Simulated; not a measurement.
# S2TlCo2, r2SCAN: a self-consistent calculation at fixed positions

Program: an electronic-structure code (development build), plane waves with its own PAW datasets. The cell is disordered. It was generated, and needn't be a real material.

## Input

Lengths are in Å, energies in eV and positions fractional. Keys for the starting density, mixing and convergence are left out.

```yaml
crystal:
  lattice:
    - [3.988032, 1.337667, 0.83826]
    - [-0.302215, 4.876394, 0.555321]
    - [0.676159, -0.332197, 5.213406]
  atoms:
    - { symbol: S, position: [0.720984, 0.620051, 0.406994] }
    - { symbol: S, position: [0.419778, 0.87788, 0.873292] }
    - { symbol: Tl, position: [0.985605, 0.032736, 0.549818] }
    - { symbol: Co, position: [0.617423, 0.203445, 0.151385] }
    - { symbol: Co, position: [0.237594, 0.427733, 0.783944] }
kpoints:
  mp_grid: { grid: [5, 4, 4], shift: [0.5, 0.5, 0.0] }
magnetization:
  spin_polarized: false
scf:
  occupations: { method: fermi_dirac }
  lower_state_search: "off"
hamiltonian:
  pseudopotentials: { kind: paw }
  xc: r2scan
basis:
  ecutwfc: 500
```

## Result

- Free energy: -23527.5070 eV per cell, -4705.5014 eV per atom (its zero depends on the PAW datasets)
- Energy extrapolated to zero smearing: -23527.3515 eV per cell
- Valence electrons: 59
- k-points at the start of the run: 40
- Spin: not polarised

Electrons near each atom are the smooth valence density's integral over a sphere (radii in Å: S 1.32, Tl 1.40, Co 1.39). The spheres may overlap, only waves up to 11 Å⁻¹ are summed, and the values aren't ionic charges.

| Atom | Electrons |
|---|---|
| S 1 | 5.10 |
| S 2 | 5.16 |
| Tl 3 | 11.28 |
| Co 4 | 15.96 |
| Co 5 | 16.00 |

Long-wave Fourier components of the smooth valence density, as the integral over the cell of the density times exp(-iG·r), in electrons:

| h k l | d, Å | Re | Im |
|---|---|---|---|
| 0 0 1 | 5.032 | 1.75 | 6.22 |
| 0 1 0 | 4.724 | 0.45 | -16.8 |
| 1 0 0 | 3.943 | -4.52 | -1.93 |
| 1 0 1 | 3.670 | 8.51 | 7.79 |
| 1 1 0 | 3.543 | 4.25 | 17.0 |
| 0 1 -1 | 3.519 | 0.36 | 2.12 |
| 0 1 1 | 3.373 | -8.52 | -16.9 |
| 1 1 1 | 3.276 | -5.01 | 1.66 |
| 1 0 -1 | 2.738 | -31.8 | -9.73 |
| 1 -1 0 | 2.686 | -0.28 | 5.99 |
| 1 -1 1 | 2.627 | -29.9 | 10.4 |
| 1 1 -1 | 2.625 | -2.76 | 16.9 |
| 0 0 2 | 2.516 | -8.86 | -5.91 |
| 1 0 2 | 2.475 | 17.7 | 12.1 |

This state isn't known to be the ground state. Spin polarisation was switched off, and a magnetic state may lie much lower.
